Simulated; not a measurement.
# Tl2Sn2Ba2O4Cl2Sb2, r2SCAN: a self-consistent calculation at fixed positions

Program: an electronic-structure code (development build), plane waves with its own PAW datasets. The cell is a stack of two films. It was generated, and needn't be a real material.

## Input

Lengths are in Å, energies in eV and positions fractional. Keys for the starting density, mixing and convergence are left out.

```yaml
crystal:
  lattice:
    - [6.672347, 0.004335, -0.003162]
    - [-0.003277, -5.065597, -0.005072]
    - [-0.00516, 0.010949, 10.897068]
  atoms:
    - { symbol: Tl, position: [0.093342, 0.837744, 0.074438] }
    - { symbol: Sn, position: [0.850243, 0.370147, 0.244781] }
    - { symbol: Sn, position: [0.333651, 0.350752, 0.243486] }
    - { symbol: Tl, position: [0.590131, 0.876942, 0.088688] }
    - { symbol: Ba, position: [0.1738, 0.309318, 0.769303] }
    - { symbol: Ba, position: [0.211734, 0.843101, 0.47483] }
    - { symbol: O, position: [0.456485, 0.587316, 0.592043] }
    - { symbol: O, position: [0.856358, 0.062655, 0.586122] }
    - { symbol: O, position: [0.898584, 0.571081, 0.624308] }
    - { symbol: O, position: [0.462092, 0.073146, 0.614107] }
    - { symbol: Cl, position: [0.716453, 0.366617, 0.915741] }
    - { symbol: Cl, position: [0.159923, 0.82268, 0.885319] }
    - { symbol: Sb, position: [0.690713, 0.286269, 0.525697] }
    - { symbol: Sb, position: [0.681037, 0.860112, 0.7014] }
kpoints:
  mp_grid: { grid: [3, 4, 2], shift: [0.0, 0.5, 0.5] }
magnetization:
  spin_polarized: false
scf:
  occupations: { method: methfessel_paxton, width: 0.2271 }
  lower_state_search: "off"
hamiltonian:
  pseudopotentials: { kind: paw }
  xc: r2scan
basis:
  ecutwfc: 500
```

## Result

- Free energy: -64365.9916 eV per cell, -4597.5708 eV per atom (its zero depends on the PAW datasets)
- Energy extrapolated to zero smearing: -64365.9933 eV per cell
- Valence electrons: 142
- k-points at the start of the run: 12
- Spin: not polarised

Electrons near each atom are the smooth valence density's integral over a sphere (radii in Å: Tl 1.40, Sn 1.40, Ba 1.40, O 0.95, Cl 1.28, Sb 1.40). The spheres may overlap, only waves up to 11 Å⁻¹ are summed, and the values aren't ionic charges.

| Atom | Electrons |
|---|---|
| Tl 1 | 11.53 |
| Sn 2 | 12.03 |
| Sn 3 | 12.10 |
| Tl 4 | 11.20 |
| Ba 5 | 7.35 |
| Ba 6 | 7.38 |
| O 7 | 5.61 |
| O 8 | 5.98 |
| O 9 | 5.62 |
| O 10 | 5.76 |
| Cl 11 | 6.18 |
| Cl 12 | 6.58 |
| Sb 13 | 13.75 |
| Sb 14 | 13.16 |

Long-wave Fourier components of the smooth valence density, as its integral over the cell times exp(-iG·r), in electrons:

| h k l | d, Å | Re | Im |
|---|---|---|---|
| 0 0 1 | 10.897 | -11.6 | 6.67 |
| 1 0 0 | 6.672 | -5.02 | 14.8 |
| 1 0 -1 | 5.693 | 19.3 | -8.61 |
| 1 0 1 | 5.688 | -1.76 | -15.0 |
| 0 0 2 | 5.449 | -1.66 | -37.1 |
| 0 1 0 | 5.066 | 3.11 | -3.06 |
| 0 1 -1 | 4.597 | 16.3 | 3.75 |
| 0 1 1 | 4.590 | -6.35 | 25.9 |
| 1 0 -2 | 4.222 | -18.1 | -5.95 |
| 1 0 2 | 4.218 | 13.2 | 14.1 |
| 1 -1 0 | 4.037 | -13.4 | -3.96 |
| 1 1 0 | 4.032 | 5.49 | 2.58 |
| 1 -1 1 | 3.787 | -1.22 | 1.72 |
| 1 -1 -1 | 3.784 | 11.8 | -4.36 |

This state isn't known to be the ground state.
